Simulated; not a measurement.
# KF6RhBa2, r2SCAN: a self-consistent calculation at fixed positions

Program: an electronic-structure code (development build), plane waves with its own PAW datasets. The cell is a known structure type with other elements put in, then strained and with its atoms displaced. It was generated, and needn't be a real material.

## Input

Lengths are in Å, energies in eV and positions fractional. Keys for the starting density, mixing and convergence are left out.

```yaml
crystal:
  lattice:
    - [-0.034424, 4.366482, 4.414762]
    - [4.356094, 0.040156, 4.340181]
    - [4.403199, 4.339006, -0.006948]
  atoms:
    - { symbol: K, position: [0.520092, 0.49671, 0.498295] }
    - { symbol: F, position: [0.776421, 0.232455, 0.230029] }
    - { symbol: F, position: [0.207474, 0.782522, 0.231935] }
    - { symbol: F, position: [0.240306, 0.778233, 0.768754] }
    - { symbol: F, position: [0.771941, 0.231447, 0.766388] }
    - { symbol: F, position: [0.209481, 0.239337, 0.749575] }
    - { symbol: F, position: [0.807934, 0.790669, 0.19959] }
    - { symbol: Rh, position: [0.989909, 0.005908, 0.018917] }
    - { symbol: Ba, position: [0.241821, 0.2566, 0.237032] }
    - { symbol: Ba, position: [0.757805, 0.764887, 0.744629] }
kpoints:
  mp_grid: { grid: [4, 4, 4], shift: [0.5, 0.0, 0.0] }
magnetization:
  spin_polarized: false
scf:
  occupations: { method: fermi_dirac, width: 0.1251 }
  lower_state_search: "off"
hamiltonian:
  pseudopotentials: { kind: paw }
  xc: r2scan
basis:
  ecutwfc: 500
```

## Result

- Free energy: -24751.6620 eV per cell, -2475.1662 eV per atom (its zero depends on the PAW datasets)
- Energy extrapolated to zero smearing: -24751.5194 eV per cell
- Valence electrons: 88
- k-points at the start of the run: 32
- Spin: not polarised

Electrons near each atom are the smooth valence density's integral over a sphere (radii in Å: K 1.40, F 0.96, Rh 1.40, Ba 1.40). The spheres may overlap, only waves up to 11 Å⁻¹ are summed, and the values aren't ionic charges.

| Atom | Electrons |
|---|---|
| K 1 | 8.06 |
| F 2 | 6.79 |
| F 3 | 6.80 |
| F 4 | 6.73 |
| F 5 | 6.76 |
| F 6 | 6.75 |
| F 7 | 6.89 |
| Rh 8 | 17.49 |
| Ba 9 | 7.33 |
| Ba 10 | 7.32 |

Long-wave Fourier components of the smooth valence density, as its integral over the cell times exp(-iG·r), in electrons:

| h k l | d, Å | Re | Im |
|---|---|---|---|
| 1 0 0 | 5.098 | 15.8 | 1.61 |
| 0 0 1 | 5.055 | 12.3 | -1.32 |
| 1 1 1 | 5.046 | 13.7 | -0.70 |
| 0 1 0 | 4.984 | 13.4 | -1.07 |
| 0 1 1 | 4.396 | 21.5 | -1.05 |
| 1 1 0 | 4.380 | 22.9 | 1.22 |
| 1 0 1 | 4.332 | 21.7 | -2.28 |
| 1 0 -1 | 3.132 | 13.8 | 4.29 |
| 2 1 1 | 3.104 | 14.8 | -3.61 |
| 1 1 2 | 3.091 | 12.2 | 0.04 |
| 1 -1 0 | 3.081 | 12.9 | 0.35 |
| 1 2 1 | 3.074 | 13.7 | -0.48 |
| 0 1 -1 | 3.056 | 13.2 | 2.80 |
| 2 1 0 | 2.664 | 0.80 | 3.50 |

This state isn't known to be the ground state.
